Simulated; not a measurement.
# CNOSH, r2SCAN: a self-consistent calculation at fixed positions

Program: an electronic-structure code (development build), plane waves with its own PAW datasets. The system is an isolated atom, molecule or cluster in a periodic box.

## Input

Lengths are in Å, energies in eV and positions fractional. Keys for the starting density, mixing and convergence are left out.

```yaml
crystal:
  lattice:
    - [9.122285, 0.0, 0.0]
    - [0.0, 8.878373, 0.0]
    - [0.0, 0.0, 11.049007]
  atoms:
    - { symbol: C, position: [0.413265918, 0.449263155, 0.51799337] }
    - { symbol: "N", position: [0.417932134, 0.466985547, 0.398864721] }
    - { symbol: O, position: [0.543838005, 0.483204847, 0.341200748] }
    - { symbol: S, position: [0.413292775, 0.424619375, 0.658799252] }
    - { symbol: H, position: [0.586734082, 0.575380625, 0.365471208] }
kpoints:
  mp_grid: { grid: [1, 1, 1], shift: [0.0, 0.0, 0.0] }
magnetization:
  spin_polarized: false
scf:
  occupations: { method: fermi_dirac }
  lower_state_search: "off"
hamiltonian:
  pseudopotentials: { kind: paw }
  xc: r2scan
basis:
  ecutwfc: 500
```

## Result

- Free energy: -2122.1648 eV per cell, -424.4330 eV per atom (its zero depends on the PAW datasets)
- Energy extrapolated to zero smearing: -2122.1648 eV per cell
- Valence electrons: 22
- k-points at the start of the run: 1
- Spin: not polarised

Electrons near each atom are the smooth valence density's integral over a sphere (radii in Å: C 1.06, N 1.02, O 0.95, S 1.32, H 0.66). The spheres may overlap, only waves up to 11 Å⁻¹ are summed, and the values aren't ionic charges.

| Atom | Electrons |
|---|---|
| C 1 | 4.41 |
| N 2 | 5.55 |
| O 3 | 6.09 |
| S 4 | 5.65 |
| H 5 | 1.11 |

Long-wave Fourier components of the smooth valence density, as its integral over the cell times exp(-iG·r), in electrons:

| h k l | d, Å | Re | Im |
|---|---|---|---|
| 0 0 1 | 11.049 | -14.5 | -3.41 |
| 1 0 0 | 9.122 | -18.4 | -5.18 |
| 0 1 0 | 8.878 | -19.6 | -4.94 |
| 1 0 1 | 7.035 | 14.7 | 7.58 |
| 1 0 -1 | 7.035 | 9.39 | 0.53 |
| 0 1 1 | 6.921 | 14.1 | 7.16 |
| 0 1 -1 | 6.921 | 11.8 | -0.59 |
| 1 1 0 | 6.362 | 14.3 | 8.33 |
| 1 -1 0 | 6.362 | 18.5 | 0.35 |
| 0 0 2 | 5.524 | 0.13 | 4.89 |
| 1 1 1 | 5.514 | -12.3 | -10.7 |
| 1 1 -1 | 5.514 | -6.31 | -1.55 |
| 1 -1 1 | 5.514 | -13.6 | -3.93 |
| 1 -1 -1 | 5.514 | -10.9 | 2.28 |

This state isn't known to be the ground state.
